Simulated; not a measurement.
# H6Mg2K2, PBE: a self-consistent calculation at fixed positions

Program: an electronic-structure code (development build), plane waves with its own PAW datasets. The cell is a slab in vacuum. It was generated, and needn't be a real material.

## Input

Lengths are in Å, energies in eV and positions fractional. Keys for the starting density, mixing and convergence are left out.

```yaml
crystal:
  lattice:
    - [4.022434, 0.0, 0.0]
    - [0.009785, -4.031168, 0.0]
    - [0.0, 0.0, 23.24852257]
  atoms:
    - { symbol: H, position: [0.509472, 0.507323, 0.36561463] }
    - { symbol: H, position: [0.43567, 0.500551, 0.53943018] }
    - { symbol: H, position: [0.454768, 0.017531, 0.45981161] }
    - { symbol: H, position: [0.408202, 0.020563, 0.63387835] }
    - { symbol: H, position: [0.944912, 0.502972, 0.45870095] }
    - { symbol: H, position: [0.933726, 0.530413, 0.62909488] }
    - { symbol: Mg, position: [0.472867, 0.462398, 0.44127596] }
    - { symbol: Mg, position: [0.436654, 0.529162, 0.63438537] }
    - { symbol: K, position: [0.01355, 0.974729, 0.36761026] }
    - { symbol: K, position: [0.964199, 0.02031, 0.54029814] }
kpoints:
  mp_grid: { grid: [5, 5, 1], shift: [0.5, 0.5, 0.0] }
magnetization:
  spin_polarized: false
scf:
  occupations: { method: fermi_dirac }
  lower_state_search: "off"
hamiltonian:
  pseudopotentials: { kind: paw }
  xc: pbe
efield:
  axis: 3
  dipole_correction: true
basis:
  ecutwfc: 420
```

## Result

- Free energy: -7019.5125 eV per cell, -701.9512 eV per atom (its zero depends on the PAW datasets)
- Energy extrapolated to zero smearing: -7019.5109 eV per cell
- Valence electrons: 44
- k-points at the start of the run: 13
- Spin: not polarised

Electrons near each atom are the smooth valence density's integral over a sphere (radii in Å: H 0.66, Mg 1.40, K 1.40). The spheres may overlap, only waves up to 11 Å⁻¹ are summed, and the values aren't ionic charges.

| Atom | Electrons |
|---|---|
| H 1 | 0.66 |
| H 2 | 0.62 |
| H 3 | 0.66 |
| H 4 | 0.64 |
| H 5 | 0.65 |
| H 6 | 0.65 |
| Mg 7 | 9.05 |
| Mg 8 | 8.80 |
| K 9 | 7.85 |
| K 10 | 7.85 |

Long-wave Fourier components of the smooth valence density, as its integral over the cell times exp(-iG·r), in electrons:

| h k l | d, Å | Re | Im |
|---|---|---|---|
| 0 0 1 | 23.248 | -35.4 | 0.01 |
| 0 0 2 | 11.624 | 15.2 | 0.73 |
| 0 0 3 | 7.750 | 4.20 | -2.34 |
| 0 0 4 | 5.812 | -12.5 | 4.08 |
| 0 0 5 | 4.650 | 8.44 | -4.75 |
| 0 1 0 | 4.031 | -4.91 | -0.24 |
| 1 0 0 | 4.022 | -4.47 | -3.87 |
| 0 1 1 | 3.972 | 2.89 | -4.39 |
| 0 1 -1 | 3.972 | 4.55 | 6.21 |
| 1 0 1 | 3.963 | 4.70 | -2.35 |
| 1 0 -1 | 3.963 | 2.16 | 7.55 |
| 0 0 6 | 3.875 | 0.93 | 3.39 |
| 0 1 2 | 3.809 | 0.58 | 2.53 |
| 0 1 -2 | 3.809 | -2.14 | -7.23 |

This state isn't known to be the ground state.
